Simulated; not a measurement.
# N2Ti2I2, PBE: a self-consistent calculation at fixed positions

Program: an electronic-structure code (development build), plane waves with its own PAW datasets. The cell matches entry 1537488 of the Crystallography Open Database, at 1.020 times its volume per atom.

## Input

Lengths are in Å, energies in eV and positions fractional. Keys for the starting density, mixing and convergence are left out.

```yaml
crystal:
  lattice:
    - [3.967722, 0.0, 0.0]
    - [0.0, 3.538834, 0.0]
    - [0.0, 0.0, 9.01572]
  atoms:
    - { symbol: "N", position: [0.0, 0.0, 0.97] }
    - { symbol: "N", position: [0.5, 0.5, 0.03] }
    - { symbol: Ti, position: [0.0, 0.5, 0.08] }
    - { symbol: Ti, position: [0.5, 0.0, 0.92] }
    - { symbol: I, position: [0.0, 0.0, 0.315] }
    - { symbol: I, position: [0.5, 0.5, 0.685] }
kpoints:
  mp_grid: { grid: [5, 5, 2], shift: [0.0, 0.5, 0.5] }
magnetization:
  spin_polarized: false
scf:
  occupations: { method: methfessel_paxton, width: 0.056 }
  lower_state_search: "off"
hamiltonian:
  pseudopotentials: { kind: paw }
  xc: pbe
basis:
  ecutwfc: 420
```

## Result

- Free energy: -20800.0323 eV per cell, -3466.6721 eV per atom (its zero depends on the PAW datasets)
- Energy extrapolated to zero smearing: -20800.0323 eV per cell
- Valence electrons: 68
- k-points at the start of the run: 9
- Spin: not polarised

Electrons near each atom are the smooth valence density's integral over a sphere (radii in Å: N 1.02, Ti 1.40, I 1.40). The spheres may overlap, only waves up to 11 Å⁻¹ are summed, and the values aren't ionic charges.

| Atom | Electrons |
|---|---|
| N 1 | 4.97 |
| N 2 | 4.97 |
| Ti 3 | 11.45 |
| Ti 4 | 11.45 |
| I 5 | 15.16 |
| I 6 | 15.16 |

Long-wave Fourier components of the smooth valence density, as its integral over the cell times exp(-iG·r), in electrons:

| h k l | d, Å | Re | Im |
|---|---|---|---|
| 0 0 1 | 9.016 | 16.4 | 0.00 |
| 0 0 2 | 4.508 | -0.28 | 0.00 |
| 1 0 1 | 3.632 | 0.00 | -27.9 |
| 1 0 -1 | 3.632 | 0.00 | 27.9 |
| 0 1 1 | 3.294 | 0.00 | -11.3 |
| 0 1 -1 | 3.294 | 0.00 | 11.3 |
| 0 0 3 | 3.005 | 25.9 | 0.00 |
| 1 0 2 | 2.978 | 0.00 | 4.97 |
| 1 0 -2 | 2.978 | 0.00 | -4.97 |
| 0 1 2 | 2.784 | 0.00 | 27.6 |
| 0 1 -2 | 2.784 | 0.00 | -27.6 |
| 1 1 0 | 2.641 | 11.2 | 0.00 |
| 1 -1 0 | 2.641 | 11.2 | 0.00 |
| 1 1 1 | 2.534 | -11.9 | 0.00 |

This state isn't known to be the ground state.
